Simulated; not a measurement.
# Nb2Cu4S8K2, PBE: a self-consistent calculation at fixed positions

Program: an electronic-structure code (development build), plane waves with its own PAW datasets. The cell is a known structure type with other elements put in, then strained and with its atoms displaced. It was generated, and needn't be a real material.

## Input

Lengths are in Å, energies in eV and positions fractional. Keys for the starting density, mixing and convergence are left out.

```yaml
crystal:
  lattice:
    - [-7.453945, -0.080849, 0.045495]
    - [-0.0337, -0.003676, 5.438973]
    - [0.082511, 9.134084, 2.713388]
  atoms:
    - { symbol: Nb, position: [0.76945, 0.385302, 0.217832] }
    - { symbol: Nb, position: [0.243494, 0.631692, 0.756778] }
    - { symbol: Cu, position: [0.012702, 0.491705, 0.997591] }
    - { symbol: Cu, position: [0.515887, 0.485361, 0.991313] }
    - { symbol: S, position: [0.75311, 0.746271, 0.028963] }
    - { symbol: S, position: [0.272955, 0.746183, 0.99452] }
    - { symbol: K, position: [0.749534, 0.940019, 0.61813] }
    - { symbol: K, position: [0.262007, 0.578578, 0.357346] }
    - { symbol: S, position: [0.748766, 0.553555, 0.436757] }
    - { symbol: S, position: [0.228164, 0.931844, 0.556621] }
    - { symbol: Cu, position: [0.749327, 0.902559, 0.214933] }
    - { symbol: Cu, position: [0.26603, 0.09091, 0.780327] }
    - { symbol: S, position: [0.997683, 0.148346, 0.214416] }
    - { symbol: S, position: [0.979549, 0.348175, 0.795541] }
    - { symbol: S, position: [0.490784, 0.142678, 0.216542] }
    - { symbol: S, position: [0.497184, 0.384257, 0.763997] }
kpoints:
  mp_grid: { grid: [3, 4, 2], shift: [0.5, 0.0, 0.0] }
magnetization:
  spin_polarized: false
scf:
  occupations: { method: cold, width: 0.0974 }
  lower_state_search: "off"
hamiltonian:
  pseudopotentials: { kind: paw }
  xc: pbe
basis:
  ecutwfc: 420
```

## Result

- Free energy: -45909.0731 eV per cell, -2869.3171 eV per atom (its zero depends on the PAW datasets)
- Energy extrapolated to zero smearing: -45909.0731 eV per cell
- Valence electrons: 168
- k-points at the start of the run: 14
- Spin: not polarised

Electrons near each atom are the smooth valence density's integral over a sphere (radii in Å: Nb 1.40, Cu 1.40, S 1.32, K 1.40). The spheres may overlap, only waves up to 11 Å⁻¹ are summed, and the values aren't ionic charges.

| Atom | Electrons |
|---|---|
| Nb 1 | 11.77 |
| Nb 2 | 11.69 |
| Cu 3 | 18.71 |
| Cu 4 | 18.71 |
| S 5 | 5.59 |
| S 6 | 5.38 |
| K 7 | 7.80 |
| K 8 | 7.80 |
| S 9 | 5.28 |
| S 10 | 5.52 |
| Cu 11 | 18.96 |
| Cu 12 | 18.60 |
| S 13 | 5.62 |
| S 14 | 5.30 |
| S 15 | 5.33 |
| S 16 | 5.44 |

Long-wave Fourier components of the smooth valence density, as its integral over the cell times exp(-iG·r), in electrons:

| h k l | d, Å | Re | Im |
|---|---|---|---|
| 0 0 1 | 9.134 | 40.9 | -0.25 |
| 1 0 0 | 7.452 | -0.64 | 0.93 |
| 1 0 -1 | 5.837 | -48.1 | 4.39 |
| 1 0 1 | 5.714 | 48.2 | -0.94 |
| 0 1 0 | 5.214 | -20.8 | 3.29 |
| 0 1 1 | 5.211 | -25.2 | -3.33 |
| 0 0 2 | 4.567 | -17.3 | -3.11 |
| 1 1 0 | 4.309 | -5.41 | 2.25 |
| 1 1 1 | 4.282 | 8.16 | -2.24 |
| 1 -1 -1 | 4.259 | -15.1 | -2.21 |
| 1 -1 0 | 4.237 | 3.29 | 2.57 |
| 0 1 -1 | 4.059 | -35.6 | -5.07 |
| 0 1 2 | 4.054 | -38.0 | -4.37 |
| 1 0 -2 | 3.932 | -24.0 | 4.46 |

This state isn't known to be the ground state.
